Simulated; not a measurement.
# Co4O4Br4, PBE +U: a self-consistent calculation at fixed positions

Program: an electronic-structure code (development build), plane waves with its own PAW datasets. The cell is a known structure type with other elements put in, at an estimated volume. It was generated, and needn't be a real material.

## Input

Lengths are in Å, energies in eV and positions fractional. Keys for the starting density, mixing and convergence are left out.

```yaml
crystal:
  lattice:
    - [3.675599, 0.0, 8.20315795]
    - [0.0, 3.29099964, 0.0]
    - [3.675599, 0.0, -8.20315795]
  atoms:
    - { symbol: Co, position: [0.177, 0.25, 0.073], spin: 3.0 }
    - { symbol: Co, position: [0.677, 0.25, 0.573], spin: 3.0 }
    - { symbol: Co, position: [0.323, 0.75, 0.427], spin: 3.0 }
    - { symbol: Co, position: [0.823, 0.75, 0.927], spin: 3.0 }
    - { symbol: O, position: [0.1065, 0.75, 0.1435] }
    - { symbol: O, position: [0.6065, 0.75, 0.6435] }
    - { symbol: O, position: [0.3935, 0.25, 0.3565] }
    - { symbol: O, position: [0.8935, 0.25, 0.8565] }
    - { symbol: Br, position: [0.289, 0.75, 0.961] }
    - { symbol: Br, position: [0.789, 0.75, 0.461] }
    - { symbol: Br, position: [0.211, 0.25, 0.539] }
    - { symbol: Br, position: [0.711, 0.25, 0.039] }
kpoints:
  mp_grid: { grid: [3, 6, 3], shift: [0.0, 0.0, 0.0] }
magnetization:
  spin_polarized: true
scf:
  occupations: { method: fermi_dirac, width: 0.0132 }
hamiltonian:
  pseudopotentials: { kind: paw }
  xc: pbe
  hubbard:
    projectors: all-electron-ortho-atomic
    sites: [{ species: Co, l: d, u_eff: 3.68 }]
basis:
  ecutwfc: 420
```

## Result

- Free energy: -33897.1060 eV per cell, -2824.7588 eV per atom (its zero depends on the PAW datasets)
- Energy extrapolated to zero smearing: -33897.1055 eV per cell
- Valence electrons: 120
- k-points at the start of the run: 16
- Spin: collinear
- Total spin moment of the cell: about 8.0 μB

Electrons near each atom are the smooth valence density's integral over a sphere (radii in Å: Co 1.39, O 0.95, Br 1.40). The spheres may overlap, only waves up to 11 Å⁻¹ are summed, and the values aren't ionic charges. The spin moments are the program's own, from other spheres that don't overlap.

| Atom | Electrons | Spin moment, μB |
|---|---|---|
| Co 1 | 17.04 | 2.04 |
| Co 2 | 17.04 | 2.04 |
| Co 3 | 17.04 | 2.04 |
| Co 4 | 17.04 | 2.04 |
| O 5 | 5.69 | -0.13 |
| O 6 | 5.69 | -0.13 |
| O 7 | 5.69 | -0.13 |
| O 8 | 5.69 | -0.13 |
| Br 9 | 6.08 | -0.09 |
| Br 10 | 6.08 | -0.09 |
| Br 11 | 6.08 | -0.09 |
| Br 12 | 6.08 | -0.09 |

Long-wave Fourier components of the smooth valence density, as its integral over the cell times exp(-iG·r), in electrons:

| h k l | d, Å | Re | Im |
|---|---|---|---|
| 1 0 -1 | 8.203 | 61.9 | 0.00 |
| 2 0 -2 | 4.102 | 23.1 | 0.00 |
| 0 0 2 | 3.354 | 39.4 | 0.00 |
| 2 0 0 | 3.354 | -39.4 | 0.00 |
| 1 1 -1 | 3.054 | -24.0 | 0.00 |
| 1 -1 -1 | 3.054 | 24.0 | 0.00 |
| 3 0 -1 | 2.737 | -30.8 | 0.00 |
| 1 0 -3 | 2.737 | 30.8 | 0.00 |
| 3 0 -3 | 2.734 | 4.15 | 0.00 |
| 2 1 -2 | 2.567 | -57.7 | 0.00 |
| 2 -1 -2 | 2.567 | 57.7 | 0.00 |
| 1 1 1 | 2.452 | -22.2 | 0.00 |
| 1 -1 1 | 2.452 | 22.2 | 0.00 |
| 0 1 2 | 2.349 | -22.9 | 0.00 |

This state isn't known to be the ground state.
